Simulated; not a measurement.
# Ir2O4, PBE +U with spin-orbit coupling: a self-consistent calculation at fixed positions

Program: an electronic-structure code (development build), plane waves with its own PAW datasets. The cell is a known structure type with other elements put in, at an estimated volume. It was generated, and needn't be a real material.

## Input

Lengths are in Å, energies in eV and positions fractional. Keys for the starting density, mixing and convergence are left out.

```yaml
crystal:
  lattice:
    - [4.509686, 0.0, 0.0]
    - [0.0, 4.509686, 0.0]
    - [0.0, 0.0, 3.118901]
  atoms:
    - { symbol: Ir, position: [0.0, 0.0, 0.0], spin: 1, spin_axis: [0.0, 0.0, 1.0] }
    - { symbol: Ir, position: [0.5, 0.5, 0.5], spin: 1, spin_axis: [0.0, 0.0, 1.0] }
    - { symbol: O, position: [0.3058, 0.3058, 0.0] }
    - { symbol: O, position: [0.1942, 0.8058, 0.5] }
    - { symbol: O, position: [0.6942, 0.6942, 0.0] }
    - { symbol: O, position: [0.8058, 0.1942, 0.5] }
kpoints:
  mp_grid: { grid: [4, 4, 6], shift: [0.0, 0.0, 0.0] }
magnetization:
  noncollinear: true
  spin_orbit: true
scf:
  occupations: { method: fermi_dirac }
hamiltonian:
  pseudopotentials: { kind: paw_fr }
  xc: pbe
  hubbard:
    projectors: all-electron-ortho-atomic
    sites: [{ species: Ir, l: d, u_eff: 2.21 }]
basis:
  ecutwfc: 420
```

## Result

- Free energy: -26195.8222 eV per cell, -4365.9704 eV per atom (its zero depends on the PAW datasets)
- Energy extrapolated to zero smearing: -26195.7776 eV per cell
- Valence electrons: 58
- k-points at the start of the run: 24
- Spin: spinor wavefunctions, with every site's spin moment under 0.01 μB

Electrons near each atom are the smooth valence density's integral over a sphere (radii in Å: Ir 1.40, O 0.95). The spheres may overlap, only waves up to 11 Å⁻¹ are summed, and the values aren't ionic charges.

| Atom | Electrons |
|---|---|
| Ir 1 | 16.63 |
| Ir 2 | 16.63 |
| O 3 | 5.79 |
| O 4 | 5.79 |
| O 5 | 5.79 |
| O 6 | 5.79 |

Eigenvalues of the Hubbard occupation matrices (spin and orbital together):

- Ir 1 5d: 0.41 0.41 0.43 0.43 0.78 0.79 0.93 0.93 0.98 0.98
- Ir 2 5d: 0.41 0.41 0.43 0.43 0.78 0.79 0.93 0.93 0.98 0.98

Long-wave Fourier components of the smooth valence density, as its integral over the cell times exp(-iG·r), in electrons:

| h k l | d, Å | Re | Im |
|---|---|---|---|
| 1 1 0 | 3.189 | 22.7 | 0.00 |
| 1 -1 0 | 3.189 | 22.7 | 0.00 |
| 0 1 1 | 2.565 | 11.2 | 0.00 |
| 0 1 -1 | 2.565 | 11.2 | 0.00 |
| 1 0 1 | 2.565 | 11.2 | 0.00 |
| 1 0 -1 | 2.565 | 11.2 | 0.00 |
| 0 2 0 | 2.255 | 3.42 | 0.00 |
| 2 0 0 | 2.255 | 3.42 | 0.00 |
| 1 1 1 | 2.230 | -12.0 | 0.00 |
| 1 1 -1 | 2.230 | -12.0 | 0.00 |
| 1 -1 1 | 2.230 | 12.0 | 0.00 |
| 1 -1 -1 | 2.230 | 12.0 | 0.00 |
| 1 2 0 | 2.017 | 7.40 | 0.00 |
| 1 -2 0 | 2.017 | -7.40 | 0.00 |

This state isn't known to be the ground state.
